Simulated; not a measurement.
# O3TiLa, a composed functional: a self-consistent calculation at fixed positions

Program: an electronic-structure code (development build), plane waves with its own PAW datasets. The cell is strained, with displaced atoms. It was generated, and needn't be a real material.

## Input

Lengths are in Å, energies in eV and positions fractional. Keys for the starting density, mixing and convergence are left out.

```yaml
crystal:
  lattice:
    - [3.911292, -0.050644, -0.028887]
    - [-0.050644, 3.940345, 0.043484]
    - [-0.028887, 0.043484, 3.826906]
  atoms:
    - { symbol: O, position: [0.511675, 0.501659, 0.028092] }
    - { symbol: O, position: [0.990354, 0.486045, 0.482739] }
    - { symbol: O, position: [0.526242, 0.993876, 0.507304] }
    - { symbol: Ti, position: [0.499764, 0.487496, 0.506426] }
    - { symbol: La, position: [0.007467, 0.995053, 0.017762] }
kpoints:
  mp_grid: { grid: [3, 3, 3], shift: [0, 0, 0] }
magnetization:
  spin_polarized: false
scf:
  occupations: { method: cold, width: 0.064 }
hamiltonian:
  pseudopotentials: { kind: paw }
  xc:
    exchange: pbe
    correlation: pbe
    exx: { coeff: 0.33, omega: 0.102 }
basis:
  ecutwfc: 420
```

## Result

The hybrid ran on the mesh above. Its free energy and density were then corrected to a 5×5×5 mesh, by adding the change that a PBE run showed between the two meshes.

- Free energy: -10464.8999 eV per cell, -2092.9800 eV per atom (its zero depends on the PAW datasets)
- Valence electrons: 41
- k-points at the start of the run: 14
- Spin: not polarised

Electrons near each atom are the smooth valence density's integral over a sphere (radii in Å: O 0.95, Ti 1.40, La 1.40). The spheres may overlap, only waves up to 11 Å⁻¹ are summed, and the values aren't ionic charges.

| Atom | Electrons |
|---|---|
| O 1 | 5.84 |
| O 2 | 5.82 |
| O 3 | 5.80 |
| Ti 4 | 12.33 |
| La 5 | 8.08 |

Long-wave Fourier components of the smooth valence density, as the integral over the cell of the density times exp(-iG·r), in electrons:

| h k l | d, Å | Re | Im |
|---|---|---|---|
| 0 1 0 | 3.939 | -7.99 | -0.70 |
| 1 0 0 | 3.910 | -7.96 | 1.26 |
| 0 0 1 | 3.826 | -8.13 | -1.52 |
| 1 -1 0 | 2.811 | 6.08 | -0.07 |
| 0 1 1 | 2.775 | 5.87 | 1.67 |
| 1 0 -1 | 2.755 | 5.83 | -0.25 |
| 1 1 0 | 2.740 | 5.83 | 0.03 |
| 1 0 1 | 2.715 | 5.73 | -1.34 |
| 0 1 -1 | 2.715 | 5.67 | 0.10 |
| 1 -1 -1 | 2.294 | 7.41 | -0.36 |
| 1 -1 1 | 2.237 | 6.99 | -1.18 |
| 1 1 1 | 2.233 | 6.90 | -1.10 |
| 1 1 -1 | 2.222 | 7.13 | -0.27 |
| 0 2 0 | 1.969 | 14.8 | 1.49 |

This state isn't known to be the ground state.
